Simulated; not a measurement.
# C3GeBH11, r2SCAN: a self-consistent calculation at fixed positions

Program: an electronic-structure code (development build), plane waves with its own PAW datasets. The system is an isolated atom, molecule or cluster in a periodic box.

## Input

Lengths are in Å, energies in eV and positions fractional. Keys for the starting density, mixing and convergence are left out.

```yaml
crystal:
  lattice:
    - [13.30986, 0.0, 0.0]
    - [0.0, 14.586903, 0.0]
    - [0.0, 0.0, 12.730939]
  atoms:
    - { symbol: C, position: [0.597582689, 0.485556612, 0.469766831] }
    - { symbol: Ge, position: [0.538923537, 0.603262599, 0.515677653] }
    - { symbol: C, position: [0.413671026, 0.635827772, 0.437975963] }
    - { symbol: B, position: [0.503203502, 0.412004287, 0.456672607] }
    - { symbol: C, position: [0.434469371, 0.386872544, 0.561845827] }
    - { symbol: H, position: [0.645289776, 0.45988178, 0.529986707] }
    - { symbol: H, position: [0.628843708, 0.49314044, 0.389331624] }
    - { symbol: H, position: [0.518023399, 0.598350111, 0.62772187] }
    - { symbol: H, position: [0.616109414, 0.675732524, 0.499565435] }
    - { symbol: H, position: [0.354710224, 0.653626089, 0.496678185] }
    - { symbol: H, position: [0.430812529, 0.676343657, 0.370840176] }
    - { symbol: H, position: [0.389749813, 0.569641019, 0.404701149] }
    - { symbol: H, position: [0.484893861, 0.379844051, 0.378858437] }
    - { symbol: H, position: [0.406833287, 0.323656343, 0.55306654] }
    - { symbol: H, position: [0.477867605, 0.388065034, 0.629159824] }
    - { symbol: H, position: [0.369993136, 0.436785083, 0.562207656] }
kpoints:
  mp_grid: { grid: [1, 1, 1], shift: [0.0, 0.0, 0.0] }
magnetization:
  spin_polarized: false
scf:
  occupations: { method: fermi_dirac }
  lower_state_search: "off"
hamiltonian:
  pseudopotentials: { kind: paw }
  xc: r2scan
basis:
  ecutwfc: 500
```

## Result

- Free energy: -5390.1207 eV per cell, -336.8825 eV per atom (its zero depends on the PAW datasets)
- Energy extrapolated to zero smearing: -5390.1207 eV per cell
- Valence electrons: 40
- k-points at the start of the run: 1
- Spin: not polarised

Electrons near each atom are the smooth valence density's integral over a sphere (radii in Å: C 1.06, Ge 1.40, B 1.15, H 0.66). The spheres may overlap, only waves up to 11 Å⁻¹ are summed, and the values aren't ionic charges.

| Atom | Electrons |
|---|---|
| C 1 | 4.38 |
| Ge 2 | 13.75 |
| C 3 | 4.43 |
| B 4 | 3.25 |
| C 5 | 4.66 |
| H 6 | 0.89 |
| H 7 | 0.85 |
| H 8 | 0.75 |
| H 9 | 0.73 |
| H 10 | 0.84 |
| H 11 | 0.90 |
| H 12 | 0.87 |
| H 13 | 0.87 |
| H 14 | 1.00 |
| H 15 | 0.95 |
| H 16 | 0.82 |

Long-wave Fourier components of the smooth valence density, as its integral over the cell times exp(-iG·r), in electrons:

| h k l | d, Å | Re | Im |
|---|---|---|---|
| 0 1 0 | 14.587 | -30.7 | 7.51 |
| 1 0 0 | 13.310 | -34.9 | 1.01 |
| 0 0 1 | 12.731 | -36.4 | -0.46 |
| 1 1 0 | 9.832 | 25.3 | -8.61 |
| 1 -1 0 | 9.832 | 28.1 | 4.67 |
| 0 1 1 | 9.592 | 29.6 | -7.01 |
| 0 1 -1 | 9.592 | 26.3 | -7.63 |
| 1 0 1 | 9.200 | 31.7 | -1.29 |
| 1 0 -1 | 9.200 | 31.7 | -1.47 |
| 1 1 1 | 7.782 | -24.4 | 6.73 |
| 1 1 -1 | 7.782 | -21.5 | 10.5 |
| 1 -1 1 | 7.782 | -24.9 | -2.50 |
| 1 -1 -1 | 7.782 | -26.7 | -6.26 |
| 0 2 0 | 7.293 | 9.77 | -9.62 |

This state isn't known to be the ground state.
